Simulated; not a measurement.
# BaS2Cs, a composed functional: a self-consistent calculation at fixed positions

Program: an electronic-structure code (development build), plane waves with its own PAW datasets. The cell is a known structure type with other elements put in, at an estimated volume. It was generated, and needn't be a real material.

## Input

Lengths are in Å, energies in eV and positions fractional. Keys for the starting density, mixing and convergence are left out.

```yaml
crystal:
  lattice:
    - [2.092056, 3.623546, 0.0]
    - [-2.092056, 3.623546, 0.0]
    - [-2.092056, 1.207845, 7.737462]
  atoms:
    - { symbol: Ba, position: [0.5, 0.0, 0.5] }
    - { symbol: S, position: [0.2319, 0.5362, 0.6957] }
    - { symbol: S, position: [0.7681, 0.4638, 0.3043] }
    - { symbol: Cs, position: [0.0, 0.0, 0.0] }
kpoints:
  mp_grid: { grid: [3, 3, 1], shift: [0, 0, 0] }
magnetization:
  spin_polarized: false
scf:
  occupations: { method: fermi_dirac }
hamiltonian:
  pseudopotentials: { kind: paw }
  xc:
    exchange: pbe
    correlation: pbe
    exx: { coeff: 0.123, omega: 0.324 }
basis:
  ecutwfc: 420
```

## Result

The hybrid ran on the mesh above. Its free energy and density were then corrected to a 5×5×3 mesh, by adding the change that a PBE run showed between the two meshes.

- Free energy: -13433.5396 eV per cell, -3358.3849 eV per atom (its zero depends on the PAW datasets)
- Valence electrons: 31
- k-points at the start of the run: 4
- Spin: not polarised

Electrons near each atom are the smooth valence density's integral over a sphere (radii in Å: Ba 1.40, S 1.32, Cs 1.40). The spheres may overlap, only waves up to 11 Å⁻¹ are summed, and the values aren't ionic charges.

| Atom | Electrons |
|---|---|
| Ba 1 | 7.55 |
| S 2 | 5.33 |
| S 3 | 5.33 |
| Cs 4 | 6.72 |

Long-wave Fourier components of the smooth valence density, as its integral over the cell times exp(-iG·r), in electrons:

| h k l | d, Å | Re | Im |
|---|---|---|---|
| 0 0 1 | 7.737 | -4.53 | 0.00 |
| 0 0 2 | 3.869 | 3.64 | 0.00 |
| 1 0 0 | 3.580 | 0.31 | 0.00 |
| 0 1 1 | 3.580 | 0.31 | 0.00 |
| 1 1 0 | 3.580 | 0.31 | 0.00 |
| 1 0 -1 | 3.459 | 1.73 | 0.00 |
| 1 1 1 | 3.459 | 1.73 | 0.00 |
| 0 1 0 | 3.459 | 1.73 | 0.00 |
| 1 0 1 | 3.074 | 11.9 | 0.00 |
| 0 1 2 | 3.074 | 11.8 | 0.00 |
| 1 1 -1 | 3.074 | 11.9 | 0.00 |
| 1 0 -2 | 2.857 | 2.15 | 0.00 |
| 0 1 -1 | 2.857 | 2.15 | 0.00 |
| 1 1 2 | 2.857 | 2.15 | 0.00 |

This state isn't known to be the ground state.
